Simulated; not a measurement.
# K3Au3Sb2, r2SCAN: a self-consistent calculation at fixed positions

Program: an electronic-structure code (development build), plane waves with its own PAW datasets. The cell is strained, with displaced atoms. It was generated, and needn't be a real material.

## Input

Lengths are in Å, energies in eV and positions fractional. Keys for the starting density, mixing and convergence are left out.

```yaml
crystal:
  lattice:
    - [6.271068, 0.095383, 0.03853]
    - [-3.05293, 5.298865, -0.091127]
    - [-3.063406, 1.638458, 7.176051]
  atoms:
    - { symbol: K, position: [0.531654, 0.527039, 0.503176] }
    - { symbol: Au, position: [0.474992, 0.992492, 0.002552] }
    - { symbol: Au, position: [0.068687, 0.526209, 0.994005] }
    - { symbol: Au, position: [0.535855, 0.485729, 0.017987] }
    - { symbol: Sb, position: [0.201526, 0.728376, 0.664775] }
    - { symbol: Sb, position: [0.728165, 0.209661, 0.289197] }
    - { symbol: K, position: [0.118416, 0.935722, 0.257362] }
    - { symbol: K, position: [0.89799, 0.079787, 0.760357] }
kpoints:
  mp_grid: { grid: [4, 4, 3], shift: [0.5, 0.5, 0.0] }
magnetization:
  spin_polarized: false
scf:
  occupations: { method: fermi_dirac }
  lower_state_search: "off"
hamiltonian:
  pseudopotentials: { kind: paw }
  xc: r2scan
basis:
  ecutwfc: 500
```

## Result

- Free energy: -57119.0221 eV per cell, -7139.8778 eV per atom (its zero depends on the PAW datasets)
- Energy extrapolated to zero smearing: -57119.0215 eV per cell
- Valence electrons: 114
- k-points at the start of the run: 24
- Spin: not polarised

Electrons near each atom are the smooth valence density's integral over a sphere (radii in Å: K 1.40, Au 1.40, Sb 1.40). The spheres may overlap, only waves up to 11 Å⁻¹ are summed, and the values aren't ionic charges.

| Atom | Electrons |
|---|---|
| K 1 | 7.82 |
| Au 2 | 17.83 |
| Au 3 | 17.78 |
| Au 4 | 17.83 |
| Sb 5 | 13.11 |
| Sb 6 | 13.21 |
| K 7 | 7.89 |
| K 8 | 7.85 |

Long-wave Fourier components of the smooth valence density, as its integral over the cell times exp(-iG·r), in electrons:

| h k l | d, Å | Re | Im |
|---|---|---|---|
| 0 0 1 | 7.217 | 34.2 | -2.88 |
| 1 0 0 | 5.311 | -11.0 | -4.43 |
| 0 1 0 | 5.221 | -8.66 | 2.83 |
| 1 -1 -1 | 5.151 | -3.63 | -0.35 |
| 1 0 -1 | 4.895 | -24.4 | -11.0 |
| 1 -1 0 | 4.833 | -27.0 | -3.29 |
| 0 1 1 | 4.741 | -23.9 | -6.59 |
| 0 1 -1 | 3.855 | 6.40 | 0.87 |
| 1 0 1 | 3.846 | 1.79 | 3.62 |
| 1 -1 -2 | 3.754 | 4.48 | -3.42 |
| 0 0 2 | 3.608 | 20.4 | -5.66 |
| 1 -1 1 | 3.403 | -19.5 | -1.14 |
| 1 0 -2 | 3.402 | -15.6 | -9.29 |
| 0 1 2 | 3.321 | -16.1 | 11.7 |

This state isn't known to be the ground state.
